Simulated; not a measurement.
# Y2O4Cu2, r2SCAN: a self-consistent calculation at fixed positions

Program: an electronic-structure code (development build), plane waves with its own PAW datasets. The cell is strained, with displaced atoms. It was generated, and needn't be a real material.

## Input

Lengths are in Å, energies in eV and positions fractional. Keys for the starting density, mixing and convergence are left out.

```yaml
crystal:
  lattice:
    - [1.824667, 3.150528, -0.080821]
    - [-1.770846, 3.119454, -0.066708]
    - [-0.045478, -0.27447, 11.845385]
  atoms:
    - { symbol: "Y", position: [0.003351, 0.995236, 0.001333] }
    - { symbol: "Y", position: [0.990543, 0.993174, 0.500637] }
    - { symbol: O, position: [0.330764, 0.341315, 0.091838] }
    - { symbol: O, position: [0.665275, 0.666614, 0.59134] }
    - { symbol: O, position: [0.338411, 0.332047, 0.411482] }
    - { symbol: O, position: [0.671985, 0.668815, 0.907772] }
    - { symbol: Cu, position: [0.332211, 0.332695, 0.250566] }
    - { symbol: Cu, position: [0.655282, 0.671584, 0.750187] }
kpoints:
  mp_grid: { grid: [6, 6, 2], shift: [0.5, 0.0, 0.0] }
magnetization:
  spin_polarized: false
scf:
  occupations: { method: fermi_dirac }
  lower_state_search: "off"
hamiltonian:
  pseudopotentials: { kind: paw }
  xc: r2scan
basis:
  ecutwfc: 500
```

## Result

- Free energy: -23266.1471 eV per cell, -2908.2684 eV per atom (its zero depends on the PAW datasets)
- Energy extrapolated to zero smearing: -23266.1471 eV per cell
- Valence electrons: 84
- k-points at the start of the run: 36
- Spin: not polarised

Electrons near each atom are the smooth valence density's integral over a sphere (radii in Å: Y 1.40, O 0.95, Cu 1.40). The spheres may overlap, only waves up to 11 Å⁻¹ are summed, and the values aren't ionic charges.

| Atom | Electrons |
|---|---|
| Y 1 | 8.82 |
| Y 2 | 8.86 |
| O 3 | 5.72 |
| O 4 | 5.72 |
| O 5 | 5.72 |
| O 6 | 5.71 |
| Cu 7 | 18.70 |
| Cu 8 | 18.77 |

Long-wave Fourier components of the smooth valence density, as the integral over the cell of the density times exp(-iG·r), in electrons:

| h k l | d, Å | Re | Im |
|---|---|---|---|
| 0 0 1 | 11.835 | -0.14 | 0.07 |
| 0 0 2 | 5.918 | -8.43 | -0.12 |
| 0 0 3 | 3.945 | -0.30 | -0.13 |
| 1 0 0 | 3.141 | -14.1 | -0.31 |
| 1 1 0 | 3.132 | -12.8 | 0.47 |
| 0 1 0 | 3.095 | -12.9 | 0.72 |
| 1 1 -1 | 3.063 | -34.4 | -0.85 |
| 1 0 -1 | 3.059 | 33.9 | 0.60 |
| 1 0 1 | 3.014 | -32.9 | -1.29 |
| 0 1 -1 | 3.007 | 33.8 | -0.24 |
| 1 1 1 | 2.994 | 33.8 | -0.07 |
| 0 1 1 | 2.982 | -33.9 | 0.57 |
| 0 0 4 | 2.959 | 27.7 | -0.36 |
| 1 1 -2 | 2.823 | 20.0 | 1.51 |

This state isn't known to be the ground state.
